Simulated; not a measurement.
# Ce2Cu2Ga6, PBE: a self-consistent calculation at fixed positions

Program: an electronic-structure code (development build), plane waves with its own PAW datasets. The cell is strained, with displaced atoms. It was generated, and needn't be a real material.

## Input

Lengths are in Å, energies in eV and positions fractional. Keys for the starting density, mixing and convergence are left out.

```yaml
crystal:
  lattice:
    - [-1.860275, 2.056549, 5.007165]
    - [4.238524, 0.105543, 0.167889]
    - [0.211086, 8.390148, 0.019187]
  atoms:
    - { symbol: Ce, position: [0.263622, 0.099459, 0.936021] }
    - { symbol: Ce, position: [0.241375, 0.088763, 0.441343] }
    - { symbol: Cu, position: [0.01778, 0.528786, 0.235706] }
    - { symbol: Cu, position: [0.053166, 0.551516, 0.735445] }
    - { symbol: Ga, position: [0.743935, 0.345459, 0.570235] }
    - { symbol: Ga, position: [0.725097, 0.339823, 0.046394] }
    - { symbol: Ga, position: [0.791787, 0.867847, 0.271292] }
    - { symbol: Ga, position: [0.751633, 0.894679, 0.792654] }
    - { symbol: Ga, position: [0.499188, 0.696932, 0.627167] }
    - { symbol: Ga, position: [0.461426, 0.781538, 0.136653] }
kpoints:
  mp_grid: { grid: [4, 5, 3], shift: [0.0, 0.5, 0.0] }
magnetization:
  spin_polarized: false
scf:
  occupations: { method: fermi_dirac }
  lower_state_search: "off"
hamiltonian:
  pseudopotentials: { kind: paw }
  xc: pbe
basis:
  ecutwfc: 420
```

## Result

- Free energy: -49102.5018 eV per cell, -4910.2502 eV per atom (its zero depends on the PAW datasets)
- Energy extrapolated to zero smearing: -49102.2914 eV per cell
- Valence electrons: 140
- k-points at the start of the run: 31
- Spin: not polarised

Electrons near each atom are the smooth valence density's integral over a sphere (radii in Å: Ce 1.40, Cu 1.40, Ga 1.40). The spheres may overlap, only waves up to 11 Å⁻¹ are summed, and the values aren't ionic charges.

| Atom | Electrons |
|---|---|
| Ce 1 | 9.38 |
| Ce 2 | 9.31 |
| Cu 3 | 18.92 |
| Cu 4 | 18.77 |
| Ga 5 | 12.29 |
| Ga 6 | 12.20 |
| Ga 7 | 12.32 |
| Ga 8 | 12.27 |
| Ga 9 | 12.49 |
| Ga 10 | 12.47 |

Long-wave Fourier components of the smooth valence density, as its integral over the cell times exp(-iG·r), in electrons:

| h k l | d, Å | Re | Im |
|---|---|---|---|
| 0 0 1 | 7.743 | 1.57 | 1.20 |
| 1 0 1 | 5.269 | -1.77 | -2.86 |
| 1 0 0 | 5.074 | 11.8 | 17.4 |
| 0 1 0 | 4.015 | -17.7 | 17.4 |
| 1 0 2 | 3.876 | -22.4 | 10.9 |
| 0 0 2 | 3.872 | -27.7 | -22.9 |
| 0 1 1 | 3.835 | 5.84 | -3.92 |
| 1 -1 0 | 3.794 | -26.6 | 7.14 |
| 1 0 -1 | 3.651 | -1.91 | 3.76 |
| 1 -1 1 | 3.595 | -8.13 | 0.93 |
| 0 1 -1 | 3.345 | 3.21 | 2.44 |
| 1 -1 -1 | 3.245 | -1.43 | -1.79 |
| 0 1 2 | 3.052 | 21.3 | -11.5 |
| 1 -1 2 | 2.904 | 18.4 | -0.55 |

This state isn't known to be the ground state.
